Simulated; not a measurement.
# Rb2Br2, PBEsol: a self-consistent calculation at fixed positions

Program: an electronic-structure code (development build), plane waves with its own PAW datasets. The cell is disordered. It was generated, and needn't be a real material.

## Input

Lengths are in Å, energies in eV and positions fractional. Keys for the starting density, mixing and convergence are left out.

```yaml
crystal:
  lattice:
    - [6.26144, -0.033427, -0.642862]
    - [0.472347, 5.115301, -0.110769]
    - [0.474414, 0.829158, 5.119454]
  atoms:
    - { symbol: Rb, position: [0.48984, 0.477666, 0.189533] }
    - { symbol: Rb, position: [0.875403, 0.878109, 0.580681] }
    - { symbol: Br, position: [0.001925, 0.316982, 0.009198] }
    - { symbol: Br, position: [0.351649, 0.052385, 0.785095] }
kpoints:
  mp_grid: { grid: [3, 4, 4], shift: [0.0, 0.0, 0.0] }
magnetization:
  spin_polarized: false
scf:
  occupations: { method: fermi_dirac }
  lower_state_search: "off"
hamiltonian:
  pseudopotentials: { kind: paw }
  xc: pbesol
basis:
  ecutwfc: 420
```

## Result

- Free energy: -11912.4655 eV per cell, -2978.1164 eV per atom (its zero depends on the PAW datasets)
- Energy extrapolated to zero smearing: -11912.4655 eV per cell
- Valence electrons: 32
- k-points at the start of the run: 26
- Spin: not polarised

Electrons near each atom are the smooth valence density's integral over a sphere (radii in Å: Rb 1.40, Br 1.40). The spheres may overlap, only waves up to 11 Å⁻¹ are summed, and the values aren't ionic charges.

| Atom | Electrons |
|---|---|
| Rb 1 | 7.45 |
| Rb 2 | 7.44 |
| Br 3 | 6.10 |
| Br 4 | 6.09 |

Long-wave Fourier components of the smooth valence density, as its integral over the cell times exp(-iG·r), in electrons:

| h k l | d, Å | Re | Im |
|---|---|---|---|
| 1 0 0 | 6.268 | 0.30 | -0.20 |
| 0 0 1 | 5.151 | 3.29 | 2.06 |
| 0 1 0 | 5.062 | 1.11 | -2.99 |
| 1 1 0 | 4.126 | 0.09 | 0.19 |
| 1 0 -1 | 4.027 | -2.89 | -8.53 |
| 1 0 1 | 3.934 | -0.58 | -0.08 |
| 0 1 1 | 3.910 | -7.92 | 3.30 |
| 1 -1 0 | 3.774 | 7.58 | -0.47 |
| 1 1 1 | 3.398 | -0.12 | -14.7 |
| 0 1 -1 | 3.371 | -4.16 | -16.0 |
| 1 -1 -1 | 3.242 | -6.81 | 5.13 |
| 2 0 0 | 3.134 | 6.69 | 7.99 |
| 1 1 -1 | 3.068 | -0.43 | -0.30 |
| 1 -1 1 | 2.879 | -1.07 | -0.88 |

This state isn't known to be the ground state.
